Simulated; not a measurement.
# TeBr6K2, a composed functional: a self-consistent calculation at fixed positions

Program: an electronic-structure code (development build), plane waves with its own PAW datasets. The cell is a known structure type with other elements put in, then strained and with its atoms displaced. It was generated, and needn't be a real material.

## Input

Lengths are in Å, energies in eV and positions fractional. Keys for the starting density, mixing and convergence are left out.

```yaml
crystal:
  lattice:
    - [-0.036637, 5.377783, 5.342669]
    - [5.398235, -0.001292, 5.307324]
    - [5.472412, 5.416615, -0.075469]
  atoms:
    - { symbol: Te, position: [0.954165, 0.975459, 0.03554] }
    - { symbol: Br, position: [0.760505, 0.209521, 0.234622] }
    - { symbol: Br, position: [0.212047, 0.777211, 0.229123] }
    - { symbol: Br, position: [0.229917, 0.813463, 0.755601] }
    - { symbol: Br, position: [0.789727, 0.27822, 0.696944] }
    - { symbol: Br, position: [0.211183, 0.261594, 0.754473] }
    - { symbol: Br, position: [0.749548, 0.756497, 0.214656] }
    - { symbol: K, position: [0.245763, 0.225663, 0.268933] }
    - { symbol: K, position: [0.743748, 0.717022, 0.753277] }
kpoints:
  mp_grid: { grid: [3, 3, 3], shift: [0.0, 0.5, 0.0] }
magnetization:
  spin_polarized: false
scf:
  occupations: { method: gaussian, width: 0.0177 }
  lower_state_search: "off"
hamiltonian:
  pseudopotentials: { kind: paw }
  xc:
    exchange: { pbe: { weight: 1.0, kappa: 0.783, mu: 0.2311 } }
    correlation: lyp
basis:
  ecutwfc: 420
```

## Result

- Free energy: -26807.8358 eV per cell, -2978.6484 eV per atom (its zero depends on the PAW datasets)
- Energy extrapolated to zero smearing: -26807.8358 eV per cell
- Valence electrons: 76
- k-points at the start of the run: 14
- Spin: not polarised

Electrons near each atom are the smooth valence density's integral over a sphere (radii in Å: Te 1.40, Br 1.40, K 1.40). The spheres may overlap, only waves up to 11 Å⁻¹ are summed, and the values aren't ionic charges.

| Atom | Electrons |
|---|---|
| Te 1 | 14.35 |
| Br 2 | 6.23 |
| Br 3 | 6.15 |
| Br 4 | 6.18 |
| Br 5 | 6.07 |
| Br 6 | 6.07 |
| Br 7 | 6.27 |
| K 8 | 7.77 |
| K 9 | 7.77 |

Long-wave Fourier components of the smooth valence density, as its integral over the cell times exp(-iG·r), in electrons:

| h k l | d, Å | Re | Im |
|---|---|---|---|
| 0 0 1 | 6.313 | 13.5 | -2.57 |
| 1 0 0 | 6.253 | 18.2 | 3.84 |
| 0 1 0 | 6.199 | 16.4 | 1.43 |
| 1 1 1 | 6.196 | 19.2 | 3.06 |
| 0 1 1 | 5.453 | 10.4 | -1.04 |
| 1 0 1 | 5.398 | 9.59 | 1.94 |
| 1 1 0 | 5.362 | 7.89 | -0.48 |
| 1 0 -1 | 3.863 | 13.0 | 4.60 |
| 1 1 2 | 3.849 | 15.2 | 0.38 |
| 1 -1 0 | 3.823 | 15.4 | -0.93 |
| 0 1 -1 | 3.818 | 14.1 | 10.8 |
| 2 1 1 | 3.790 | 13.9 | 4.94 |
| 1 2 1 | 3.785 | 14.7 | 6.50 |
| 0 1 2 | 3.307 | 8.41 | -2.88 |

This state isn't known to be the ground state.
